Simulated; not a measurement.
# CsHgN3O6, PBE: a self-consistent calculation at fixed positions

Program: an electronic-structure code (development build), plane waves with its own PAW datasets. The cell is strained, with displaced atoms. It was generated, and needn't be a real material.

## Input

Lengths are in Å, energies in eV and positions fractional. Keys for the starting density, mixing and convergence are left out.

```yaml
crystal:
  lattice:
    - [5.458874, -0.000395, 0.056434]
    - [-0.000395, 5.388056, -0.120747]
    - [0.056434, -0.120747, 5.493253]
  atoms:
    - { symbol: Cs, position: [0.993644, 0.006205, 0.004454] }
    - { symbol: Hg, position: [0.506582, 0.506197, 0.498133] }
    - { symbol: "N", position: [0.000601, 0.499524, 0.495243] }
    - { symbol: "N", position: [0.497572, 0.000578, 0.502546] }
    - { symbol: "N", position: [0.502236, 0.492802, 0.99979] }
    - { symbol: O, position: [6.2e-05, 0.246169, 0.515722] }
    - { symbol: O, position: [0.998148, 0.759144, 0.498175] }
    - { symbol: O, position: [0.501529, 0.002308, 0.24291] }
    - { symbol: O, position: [0.502597, 0.002705, 0.755627] }
    - { symbol: O, position: [0.240529, 0.498878, 0.001104] }
    - { symbol: O, position: [0.755722, 0.489708, 0.008007] }
kpoints:
  mp_grid: { grid: [4, 4, 4], shift: [0.5, 0.0, 0.5] }
magnetization:
  spin_polarized: false
scf:
  occupations: { method: fermi_dirac }
  lower_state_search: "off"
hamiltonian:
  pseudopotentials: { kind: paw }
  xc: pbe
basis:
  ecutwfc: 420
```

## Result

- Free energy: -24017.8536 eV per cell, -2183.4412 eV per atom (its zero depends on the PAW datasets)
- Energy extrapolated to zero smearing: -24017.6052 eV per cell
- Valence electrons: 80
- k-points at the start of the run: 32
- Spin: not polarised

Electrons near each atom are the smooth valence density's integral over a sphere (radii in Å: Cs 1.40, Hg 1.40, N 1.02, O 0.95). The spheres may overlap, only waves up to 11 Å⁻¹ are summed, and the values aren't ionic charges.

| Atom | Electrons |
|---|---|
| Cs 1 | 6.72 |
| Hg 2 | 18.49 |
| N 3 | 5.13 |
| N 4 | 5.04 |
| N 5 | 5.04 |
| O 6 | 5.59 |
| O 7 | 5.56 |
| O 8 | 5.52 |
| O 9 | 5.57 |
| O 10 | 5.52 |
| O 11 | 5.58 |

Long-wave Fourier components of the smooth valence density, as its integral over the cell times exp(-iG·r), in electrons:

| h k l | d, Å | Re | Im |
|---|---|---|---|
| 0 0 1 | 5.488 | -14.6 | -0.29 |
| 1 0 0 | 5.458 | -14.6 | 1.11 |
| 0 1 0 | 5.384 | -14.6 | -0.36 |
| 0 1 -1 | 3.932 | 5.45 | -1.82 |
| 1 0 1 | 3.911 | 6.27 | -0.11 |
| 1 1 0 | 3.834 | 5.94 | -0.83 |
| 1 -1 0 | 3.832 | 5.52 | 0.05 |
| 1 0 -1 | 3.831 | 5.73 | -0.60 |
| 0 1 1 | 3.761 | 6.21 | -0.74 |
| 1 -1 1 | 3.212 | -2.24 | 0.09 |
| 1 1 -1 | 3.169 | -1.15 | 1.33 |
| 1 1 1 | 3.118 | -0.71 | 1.08 |
| 1 -1 -1 | 3.076 | -0.99 | 0.26 |
| 0 0 2 | 2.744 | 30.3 | -0.93 |

This state isn't known to be the ground state.
